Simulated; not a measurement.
# Al2O8P2, PBEsol: a self-consistent calculation at fixed positions

Program: an electronic-structure code (development build), plane waves with its own PAW datasets. The cell matches entry 1532548 of the Crystallography Open Database, at 0.982 times its volume per atom.

## Input

Lengths are in Å, energies in eV and positions fractional. Keys for the starting density, mixing and convergence are left out.

```yaml
crystal:
  lattice:
    - [3.52087972, 3.51988572, 0.0]
    - [3.52087972, -3.51988572, 0.0]
    - [0.0, 0.0, -6.95687226]
  atoms:
    - { symbol: Al, position: [0.194, 0.806, 0.75] }
    - { symbol: Al, position: [0.806, 0.194, 0.25] }
    - { symbol: O, position: [0.245, 0.129, 0.837] }
    - { symbol: O, position: [0.755, 0.871, 0.337] }
    - { symbol: O, position: [0.129, 0.245, 0.163] }
    - { symbol: O, position: [0.871, 0.755, 0.663] }
    - { symbol: P, position: [0.295, 0.295, 0.0] }
    - { symbol: P, position: [0.705, 0.705, 0.5] }
    - { symbol: O, position: [0.588, 0.268, 0.054] }
    - { symbol: O, position: [0.412, 0.732, 0.554] }
    - { symbol: O, position: [0.268, 0.588, 0.946] }
    - { symbol: O, position: [0.732, 0.412, 0.446] }
kpoints:
  mp_grid: { grid: [4, 4, 3], shift: [0.5, 0.5, 0.0] }
magnetization:
  spin_polarized: false
scf:
  occupations: { method: fermi_dirac, width: 0.0258 }
  lower_state_search: "off"
hamiltonian:
  pseudopotentials: { kind: paw }
  xc: pbesol
basis:
  ecutwfc: 420
```

## Result

- Free energy: -7025.9283 eV per cell, -585.4940 eV per atom (its zero depends on the PAW datasets)
- Energy extrapolated to zero smearing: -7025.9283 eV per cell
- Valence electrons: 64
- k-points at the start of the run: 12
- Spin: not polarised

Electrons near each atom are the smooth valence density's integral over a sphere (radii in Å: Al 1.40, O 0.95, P 1.39). The spheres may overlap, only waves up to 11 Å⁻¹ are summed, and the values aren't ionic charges.

| Atom | Electrons |
|---|---|
| Al 1 | 4.27 |
| Al 2 | 4.27 |
| O 3 | 6.11 |
| O 4 | 6.11 |
| O 5 | 6.11 |
| O 6 | 6.11 |
| P 7 | 11.35 |
| P 8 | 11.35 |
| O 9 | 6.00 |
| O 10 | 6.00 |
| O 11 | 6.00 |
| O 12 | 6.00 |

Long-wave Fourier components of the smooth valence density, as its integral over the cell times exp(-iG·r), in electrons:

| h k l | d, Å | Re | Im |
|---|---|---|---|
| 0 1 0 | 4.979 | -3.55 | 0.00 |
| 1 0 0 | 4.979 | -3.55 | 0.00 |
| 0 1 1 | 4.049 | -9.52 | -18.7 |
| 0 1 -1 | 4.049 | 9.52 | -18.7 |
| 1 0 1 | 4.049 | 9.52 | -18.7 |
| 1 0 -1 | 4.049 | -9.52 | -18.7 |
| 1 1 0 | 3.521 | -3.67 | 0.00 |
| 1 -1 0 | 3.520 | 9.17 | 0.00 |
| 0 0 2 | 3.478 | 8.91 | 0.00 |
| 1 1 1 | 3.142 | 0.00 | 8.63 |
| 1 1 -1 | 3.142 | 0.00 | 8.63 |
| 1 -1 1 | 3.141 | 5.57 | 0.00 |
| 1 -1 -1 | 3.141 | -5.57 | 0.00 |
| 0 1 2 | 2.851 | -10.5 | 1.05 |

This state isn't known to be the ground state.
